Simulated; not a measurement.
# O3VTb, a composed functional: a self-consistent calculation at fixed positions

Program: an electronic-structure code (development build), plane waves with its own PAW datasets. The cell is a known structure type with other elements put in, then strained and with its atoms displaced. It was generated, and needn't be a real material.

## Input

Lengths are in Å, energies in eV and positions fractional. Keys for the starting density, mixing and convergence are left out.

```yaml
crystal:
  lattice:
    - [3.90477, -0.001524, -0.002029]
    - [-0.001524, 3.779435, 0.043959]
    - [-0.002029, 0.043959, 3.794885]
  atoms:
    - { symbol: O, position: [0.500005, 0.490798, 0.980305] }
    - { symbol: O, position: [0.032722, 0.483584, 0.50416] }
    - { symbol: O, position: [0.504829, 0.967314, 0.517902] }
    - { symbol: V, position: [0.492234, 0.488195, 0.544269] }
    - { symbol: Tb, position: [0.995678, 0.025295, 0.974042] }
kpoints:
  mp_grid: { grid: [5, 5, 5], shift: [0.0, 0.0, 0.5] }
magnetization:
  spin_polarized: false
scf:
  occupations: { method: fermi_dirac }
  lower_state_search: "off"
hamiltonian:
  pseudopotentials: { kind: paw }
  xc: { exchange: { b88: 0.74, rpw86: 0.26 }, correlation: pbesol }
basis:
  ecutwfc: 420
```

## Result

- Free energy: -14636.0317 eV per cell, -2927.2063 eV per atom (its zero depends on the PAW datasets)
- Energy extrapolated to zero smearing: -14635.6418 eV per cell
- Valence electrons: 50
- k-points at the start of the run: 63
- Spin: not polarised

Electrons near each atom are the smooth valence density's integral over a sphere (radii in Å: O 0.95, V 1.40, Tb 1.40). The spheres may overlap, only waves up to 11 Å⁻¹ are summed, and the values aren't ionic charges.

| Atom | Electrons |
|---|---|
| O 1 | 5.85 |
| O 2 | 5.77 |
| O 3 | 5.78 |
| V 4 | 14.31 |
| Tb 5 | 16.86 |

Long-wave Fourier components of the smooth valence density, as the integral over the cell of the density times exp(-iG·r), in electrons:

| h k l | d, Å | Re | Im |
|---|---|---|---|
| 1 0 0 | 3.905 | -1.05 | -0.99 |
| 0 0 1 | 3.794 | -0.85 | 6.19 |
| 0 1 0 | 3.779 | -1.17 | -2.66 |
| 1 0 -1 | 2.723 | 13.9 | 2.66 |
| 1 0 1 | 2.720 | 14.0 | 0.14 |
| 1 -1 0 | 2.716 | 14.4 | 3.86 |
| 1 1 0 | 2.714 | 14.2 | -0.54 |
| 0 1 1 | 2.709 | 14.2 | -2.36 |
| 0 1 -1 | 2.647 | 13.1 | -1.24 |
| 1 -1 -1 | 2.227 | 12.9 | -3.50 |
| 1 1 1 | 2.224 | 12.9 | 1.70 |
| 1 1 -1 | 2.191 | 12.7 | -4.55 |
| 1 -1 1 | 2.191 | 12.1 | 2.80 |
| 2 0 0 | 1.952 | 21.6 | -0.41 |

This state isn't known to be the ground state. Spin polarisation was switched off, and a magnetic state may lie much lower.
